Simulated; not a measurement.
# Ba4Zn2P4, a composed functional: a self-consistent calculation at fixed positions

Program: an electronic-structure code (development build), plane waves with its own PAW datasets. The cell matches entry 2022224 of the Crystallography Open Database, at 0.984 times its volume per atom.

## Input

Lengths are in Å, energies in eV and positions fractional. Keys for the starting density, mixing and convergence are left out.

```yaml
crystal:
  lattice:
    - [-3.36011216, 6.51929398, 3.17559445]
    - [3.36011216, -6.51929398, 3.17559445]
    - [3.36011216, 6.51929398, -3.17559445]
  atoms:
    - { symbol: Ba, position: [0.3597, 0.19118, 0.55088] }
    - { symbol: Ba, position: [0.6403, 0.80882, 0.44912] }
    - { symbol: Ba, position: [0.1403, 0.69118, 0.83148] }
    - { symbol: Ba, position: [0.8597, 0.30882, 0.16852] }
    - { symbol: Zn, position: [0.25, 0.25, 0.0] }
    - { symbol: Zn, position: [0.75, 0.75, 0.0] }
    - { symbol: P, position: [0.10649, 0.20008, 0.30657] }
    - { symbol: P, position: [0.89351, 0.79992, 0.69343] }
    - { symbol: P, position: [0.39351, 0.70008, 0.09359] }
    - { symbol: P, position: [0.60649, 0.29992, 0.90641] }
kpoints:
  mp_grid: { grid: [3, 4, 3], shift: [0.5, 0.5, 0.5] }
magnetization:
  spin_polarized: false
scf:
  occupations: { method: cold, width: 0.0293 }
  lower_state_search: "off"
hamiltonian:
  pseudopotentials: { kind: paw }
  xc: { exchange: rpw86, correlation: pbe }
basis:
  ecutwfc: 420
```

## Result

- Free energy: -33802.6633 eV per cell, -3380.2663 eV per atom (its zero depends on the PAW datasets)
- Energy extrapolated to zero smearing: -33802.6633 eV per cell
- Valence electrons: 84
- k-points at the start of the run: 18
- Spin: not polarised

Electrons near each atom are the smooth valence density's integral over a sphere (radii in Å: Ba 1.40, Zn 1.40, P 1.39). The spheres may overlap, only waves up to 11 Å⁻¹ are summed, and the values aren't ionic charges.

| Atom | Electrons |
|---|---|
| Ba 1 | 7.38 |
| Ba 2 | 7.38 |
| Ba 3 | 7.38 |
| Ba 4 | 7.38 |
| Zn 5 | 11.41 |
| Zn 6 | 11.41 |
| P 7 | 4.51 |
| P 8 | 4.51 |
| P 9 | 4.51 |
| P 10 | 4.51 |

Long-wave Fourier components of the smooth valence density, as its integral over the cell times exp(-iG·r), in electrons:

| h k l | d, Å | Re | Im |
|---|---|---|---|
| 1 -1 1 | 6.519 | 20.1 | 0.00 |
| 0 0 1 | 5.973 | 18.8 | 0.00 |
| 1 -1 0 | 5.973 | 18.8 | 0.00 |
| 1 -2 1 | 3.767 | -7.33 | 0.00 |
| 2 -1 0 | 3.767 | -7.33 | 0.00 |
| 0 1 -2 | 3.767 | 7.33 | 0.00 |
| 1 0 1 | 3.767 | 7.33 | 0.00 |
| 1 -1 2 | 3.650 | 22.8 | 0.00 |
| 2 -2 1 | 3.650 | 22.8 | 0.00 |
| 1 -1 -1 | 3.360 | -2.15 | 0.00 |
| 2 -2 2 | 3.260 | -5.05 | 0.00 |
| 1 1 -1 | 3.176 | 6.39 | 0.00 |
| 0 0 2 | 2.987 | 17.3 | 0.00 |
| 2 -2 0 | 2.987 | 17.3 | 0.00 |

This state isn't known to be the ground state.
